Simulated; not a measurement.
# As2Cd2Ca, PBE with spin-orbit coupling: a self-consistent calculation at fixed positions

Program: an electronic-structure code (development build), plane waves with its own PAW datasets. The cell matches entry 7221220 of the Crystallography Open Database, at 0.990 times its volume per atom.

## Input

Lengths are in Å, energies in eV and positions fractional. Keys for the starting density, mixing and convergence are left out.

```yaml
crystal:
  lattice:
    - [4.37691538, 0.0, 0.0]
    - [-2.18845769, 3.79052235, 0.0]
    - [0.0, 0.0, 7.16095652]
  atoms:
    - { symbol: As, position: [0.3333, 0.6667, 0.2382] }
    - { symbol: As, position: [0.6667, 0.3333, 0.7618] }
    - { symbol: Cd, position: [0.3333, 0.6667, 0.6331] }
    - { symbol: Cd, position: [0.6667, 0.3333, 0.3669] }
    - { symbol: Ca, position: [0.0, 0.0, 0.0] }
kpoints:
  mp_grid: { grid: [5, 5, 3], shift: [0.0, 0.0, 0.0] }
magnetization:
  noncollinear: true
  spin_orbit: true
scf:
  occupations: { method: fermi_dirac }
hamiltonian:
  pseudopotentials: { kind: paw_fr }
  xc: pbe
basis:
  ecutwfc: 420
```

## Result

- Free energy: -28046.6370 eV per cell, -5609.3274 eV per atom (its zero depends on the PAW datasets)
- Energy extrapolated to zero smearing: -28046.6347 eV per cell
- Valence electrons: 80
- k-points at the start of the run: 24
- Spin: spinor wavefunctions, with every site's spin moment under 0.01 μB

Electrons near each atom are the smooth valence density's integral over a sphere (radii in Å: As 1.40, Cd 1.40, Ca 1.40). The spheres may overlap, only waves up to 11 Å⁻¹ are summed, and the values aren't ionic charges.

| Atom | Electrons |
|---|---|
| As 1 | 14.16 |
| As 2 | 14.16 |
| Cd 3 | 18.77 |
| Cd 4 | 18.77 |
| Ca 5 | 8.42 |

Long-wave Fourier components of the smooth valence density, as its integral over the cell times exp(-iG·r), in electrons:

| h k l | d, Å | Re | Im |
|---|---|---|---|
| 0 0 1 | 7.161 | -13.9 | 0.00 |
| 0 1 0 | 3.791 | -20.3 | 0.00 |
| 1 0 0 | 3.791 | -20.3 | 0.00 |
| 1 -1 0 | 3.791 | -20.3 | 0.00 |
| 0 0 2 | 3.580 | -18.9 | 0.00 |
| 0 1 1 | 3.350 | 15.1 | 0.00 |
| 0 1 -1 | 3.350 | 14.7 | 0.00 |
| 1 0 1 | 3.350 | 14.7 | 0.00 |
| 1 0 -1 | 3.350 | 15.1 | 0.00 |
| 1 -1 1 | 3.350 | 15.1 | 0.00 |
| 1 -1 -1 | 3.350 | 14.7 | 0.00 |
| 0 1 2 | 2.603 | 38.3 | 0.00 |
| 0 1 -2 | 2.603 | -8.04 | 0.00 |
| 1 0 2 | 2.603 | -8.04 | 0.00 |

This state isn't known to be the ground state.
